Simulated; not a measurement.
# F3Sb, PBE: a self-consistent calculation at fixed positions

Program: an electronic-structure code (development build), plane waves with its own PAW datasets. The cell is a known structure type with other elements put in, at an estimated volume. It was generated, and needn't be a real material.

## Input

Lengths are in Å, energies in eV and positions fractional. Keys for the starting density, mixing and convergence are left out.

```yaml
crystal:
  lattice:
    - [2.999229, 0.0, 0.0]
    - [-1.499614, 2.59741, 0.0]
    - [0.0, 0.0, 7.344873]
  atoms:
    - { symbol: F, position: [0.0, 0.0, 0.0] }
    - { symbol: F, position: [0.33333, 0.66667, 0.33333] }
    - { symbol: F, position: [0.66667, 0.33333, 0.66667] }
    - { symbol: Sb, position: [0.0, 0.0, 0.5] }
kpoints:
  mp_grid: { grid: [7, 7, 3], shift: [0.0, 0.0, 0.0] }
magnetization:
  spin_polarized: false
scf:
  occupations: { method: fermi_dirac }
  lower_state_search: "off"
hamiltonian:
  pseudopotentials: { kind: paw }
  xc: pbe
basis:
  ecutwfc: 420
```

## Result

- Free energy: -8902.2808 eV per cell, -2225.5702 eV per atom (its zero depends on the PAW datasets)
- Energy extrapolated to zero smearing: -8902.2233 eV per cell
- Valence electrons: 36
- k-points at the start of the run: 20
- Spin: not polarised

Electrons near each atom are the smooth valence density's integral over a sphere (radii in Å: F 0.96, Sb 1.40). The spheres may overlap, only waves up to 11 Å⁻¹ are summed, and the values aren't ionic charges.

| Atom | Electrons |
|---|---|
| F 1 | 6.42 |
| F 2 | 6.78 |
| F 3 | 6.78 |
| Sb 4 | 13.47 |

Long-wave Fourier components of the smooth valence density, as the integral over the cell of the density times exp(-iG·r), in electrons:

| h k l | d, Å | Re | Im |
|---|---|---|---|
| 0 0 1 | 7.345 | -13.0 | 0.00 |
| 0 0 2 | 3.672 | 10.4 | 0.00 |
| 0 1 0 | 2.597 | 7.70 | 0.00 |
| 1 0 0 | 2.597 | 7.70 | 0.00 |
| 1 -1 0 | 2.597 | 7.70 | 0.00 |
| 0 1 1 | 2.449 | 6.95 | 0.00 |
| 0 1 -1 | 2.449 | -7.39 | 0.00 |
| 1 0 1 | 2.449 | -7.39 | 0.00 |
| 1 0 -1 | 2.449 | 6.95 | 0.00 |
| 1 -1 1 | 2.449 | 6.95 | 0.00 |
| 1 -1 -1 | 2.449 | -7.39 | 0.00 |
| 0 0 3 | 2.448 | 6.58 | 0.00 |
| 0 1 2 | 2.121 | 6.17 | 0.00 |
| 0 1 -2 | 2.121 | 19.0 | 0.00 |

This state isn't known to be the ground state.
